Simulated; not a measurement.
# F6CaPb, a composed functional: a self-consistent calculation at fixed positions

Program: an electronic-structure code (development build), plane waves with its own PAW datasets. The cell is strained, with displaced atoms. It was generated, and needn't be a real material.

## Input

Lengths are in Å, energies in eV and positions fractional. Keys for the starting density, mixing and convergence are left out.

```yaml
crystal:
  lattice:
    - [-0.068386, 4.232881, 4.172108]
    - [4.273936, -0.124967, 4.228689]
    - [4.179349, 4.194875, -0.030379]
  atoms:
    - { symbol: F, position: [0.751743, 0.22722, 0.245742] }
    - { symbol: F, position: [0.256984, 0.766298, 0.235732] }
    - { symbol: F, position: [0.256863, 0.760478, 0.742985] }
    - { symbol: F, position: [0.760698, 0.242623, 0.77669] }
    - { symbol: F, position: [0.283858, 0.257398, 0.741338] }
    - { symbol: F, position: [0.751917, 0.76903, 0.251861] }
    - { symbol: Ca, position: [0.512304, 0.49386, 0.504031] }
    - { symbol: Pb, position: [0.003971, 0.028052, 0.980526] }
kpoints:
  mp_grid: { grid: [4, 4, 4], shift: [0.0, 0.0, 0.5] }
magnetization:
  spin_polarized: false
scf:
  occupations: { method: gaussian, width: 0.1781 }
  lower_state_search: "off"
hamiltonian:
  pseudopotentials: { kind: paw }
  xc: { exchange: pbe, correlation: lyp }
basis:
  ecutwfc: 420
```

## Result

- Free energy: -18569.3571 eV per cell, -2321.1696 eV per atom (its zero depends on the PAW datasets)
- Energy extrapolated to zero smearing: -18569.3571 eV per cell
- Valence electrons: 66
- k-points at the start of the run: 32
- Spin: not polarised

Electrons near each atom are the smooth valence density's integral over a sphere (radii in Å: F 0.96, Ca 1.40, Pb 1.40). The spheres may overlap, only waves up to 11 Å⁻¹ are summed, and the values aren't ionic charges.

| Atom | Electrons |
|---|---|
| F 1 | 6.73 |
| F 2 | 6.66 |
| F 3 | 6.68 |
| F 4 | 6.76 |
| F 5 | 6.72 |
| F 6 | 6.69 |
| Ca 7 | 8.85 |
| Pb 8 | 12.22 |

Long-wave Fourier components of the smooth valence density, as its integral over the cell times exp(-iG·r), in electrons:

| h k l | d, Å | Re | Im |
|---|---|---|---|
| 0 1 0 | 5.014 | 5.46 | -1.99 |
| 1 0 0 | 4.925 | 1.40 | 0.42 |
| 0 0 1 | 4.869 | 3.78 | 1.29 |
| 1 1 1 | 4.822 | 4.61 | -0.29 |
| 1 0 1 | 4.273 | 29.2 | 0.33 |
| 0 1 1 | 4.258 | 29.1 | -2.96 |
| 1 1 0 | 4.215 | 28.8 | -0.61 |
| 1 -1 0 | 3.076 | 2.02 | 1.16 |
| 0 1 -1 | 3.032 | 1.90 | -0.76 |
| 1 2 1 | 3.004 | 2.26 | -1.77 |
| 1 0 -1 | 2.987 | 1.98 | 0.57 |
| 2 1 1 | 2.971 | 2.48 | 3.66 |
| 1 1 2 | 2.961 | 2.26 | -1.01 |
| 1 -1 1 | 2.616 | 1.06 | 2.58 |

This state isn't known to be the ground state.
